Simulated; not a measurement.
# Zr2O2I2, PBE: a self-consistent calculation at fixed positions

Program: an electronic-structure code (development build), plane waves with its own PAW datasets. The cell is a known structure type with other elements put in, then strained and with its atoms displaced. It was generated, and needn't be a real material.

## Input

Lengths are in Å, energies in eV and positions fractional. Keys for the starting density, mixing and convergence are left out.

```yaml
crystal:
  lattice:
    - [3.843764, -0.02002, 0.006186]
    - [-0.02002, 3.820238, -0.006233]
    - [0.013871, -0.013975, 8.617571]
  atoms:
    - { symbol: Zr, position: [0.001285, 0.507362, 0.127727] }
    - { symbol: Zr, position: [0.551549, 0.971906, 0.875911] }
    - { symbol: O, position: [0.020409, 0.97872, 0.01703] }
    - { symbol: O, position: [0.522685, 0.501723, 0.99891] }
    - { symbol: I, position: [0.035326, 0.537961, 0.657344] }
    - { symbol: I, position: [0.474046, 0.996505, 0.328782] }
kpoints:
  mp_grid: { grid: [5, 5, 2], shift: [0.0, 0.5, 0.0] }
magnetization:
  spin_polarized: false
scf:
  occupations: { method: fermi_dirac }
  lower_state_search: "off"
hamiltonian:
  pseudopotentials: { kind: paw }
  xc: pbe
basis:
  ecutwfc: 420
```

## Result

- Free energy: -24534.6798 eV per cell, -4089.1133 eV per atom (its zero depends on the PAW datasets)
- Energy extrapolated to zero smearing: -24534.6124 eV per cell
- Valence electrons: 70
- k-points at the start of the run: 26
- Spin: not polarised

Electrons near each atom are the smooth valence density's integral over a sphere (radii in Å: Zr 1.40, O 0.95, I 1.40). The spheres may overlap, only waves up to 11 Å⁻¹ are summed, and the values aren't ionic charges.

| Atom | Electrons |
|---|---|
| Zr 1 | 10.15 |
| Zr 2 | 10.05 |
| O 3 | 5.77 |
| O 4 | 5.76 |
| I 5 | 15.10 |
| I 6 | 15.13 |

Long-wave Fourier components of the smooth valence density, as its integral over the cell times exp(-iG·r), in electrons:

| h k l | d, Å | Re | Im |
|---|---|---|---|
| 0 0 1 | 8.617 | 10.5 | -1.46 |
| 0 0 2 | 4.309 | -1.99 | -2.13 |
| 1 0 0 | 3.844 | 0.27 | -2.24 |
| 0 1 0 | 3.820 | 0.19 | 5.54 |
| 1 0 1 | 3.514 | -1.84 | 13.0 |
| 1 0 -1 | 3.506 | 0.57 | -5.28 |
| 0 1 -1 | 3.497 | 3.23 | 10.4 |
| 0 1 1 | 3.488 | -1.96 | -9.94 |
| 1 0 2 | 2.873 | -1.43 | -26.7 |
| 0 0 3 | 2.873 | 19.9 | 1.51 |
| 1 0 -2 | 2.864 | 3.75 | 30.3 |
| 0 1 -2 | 2.863 | -2.79 | -27.2 |
| 0 1 2 | 2.854 | -0.15 | 26.2 |
| 1 -1 0 | 2.724 | -20.1 | -0.75 |

This state isn't known to be the ground state.
